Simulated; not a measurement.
# Ta2Pb4, PBE: a self-consistent calculation at fixed positions

Program: an electronic-structure code (development build), plane waves with its own PAW datasets. The cell is a known structure type with other elements put in, then strained and with its atoms displaced. It was generated, and needn't be a real material.

## Input

Lengths are in Å, energies in eV and positions fractional. Keys for the starting density, mixing and convergence are left out.

```yaml
crystal:
  lattice:
    - [0.211034, 4.231288, 4.288565]
    - [4.741358, 0.030608, 4.468991]
    - [4.81481, 4.485165, -0.042843]
  atoms:
    - { symbol: Ta, position: [0.999813, 0.975243, 0.00174] }
    - { symbol: Ta, position: [0.267844, 0.240855, 0.238602] }
    - { symbol: Pb, position: [0.638444, 0.629237, 0.622721] }
    - { symbol: Pb, position: [0.126812, 0.613962, 0.604062] }
    - { symbol: Pb, position: [0.615841, 0.62785, 0.11837] }
    - { symbol: Pb, position: [0.648248, 0.126961, 0.609669] }
kpoints:
  mp_grid: { grid: [4, 4, 4], shift: [0.5, 0.5, 0.5] }
magnetization:
  spin_polarized: false
scf:
  occupations: { method: fermi_dirac }
  lower_state_search: "off"
hamiltonian:
  pseudopotentials: { kind: paw }
  xc: pbe
basis:
  ecutwfc: 420
```

## Result

- Free energy: -67481.7327 eV per cell, -11246.9554 eV per atom (its zero depends on the PAW datasets)
- Energy extrapolated to zero smearing: -67481.6129 eV per cell
- Valence electrons: 82
- k-points at the start of the run: 32
- Spin: not polarised

Electrons near each atom are the smooth valence density's integral over a sphere (radii in Å: Ta 1.40, Pb 1.40). The spheres may overlap, only waves up to 11 Å⁻¹ are summed, and the values aren't ionic charges.

| Atom | Electrons |
|---|---|
| Ta 1 | 10.60 |
| Ta 2 | 10.59 |
| Pb 3 | 12.05 |
| Pb 4 | 12.09 |
| Pb 5 | 12.03 |
| Pb 6 | 12.03 |

Long-wave Fourier components of the smooth valence density, as its integral over the cell times exp(-iG·r), in electrons:

| h k l | d, Å | Re | Im |
|---|---|---|---|
| 0 0 1 | 5.300 | -6.35 | 3.84 |
| 1 1 1 | 5.216 | -3.33 | -6.34 |
| 0 1 0 | 5.186 | -5.39 | 6.84 |
| 1 0 0 | 4.907 | -5.24 | 6.67 |
| 0 1 1 | 4.663 | 0.81 | 0.30 |
| 1 1 0 | 4.394 | 0.19 | 1.88 |
| 1 0 1 | 4.332 | -3.38 | 0.21 |
| 1 1 2 | 3.281 | 13.7 | 4.08 |
| 1 2 1 | 3.252 | 13.4 | 6.79 |
| 0 1 -1 | 3.169 | 13.5 | 1.57 |
| 1 0 -1 | 3.147 | 13.1 | -2.78 |
| 1 -1 0 | 3.077 | 12.9 | -0.35 |
| 2 1 1 | 3.007 | 12.6 | -0.15 |
| 1 2 2 | 2.841 | 15.0 | -16.3 |

This state isn't known to be the ground state.
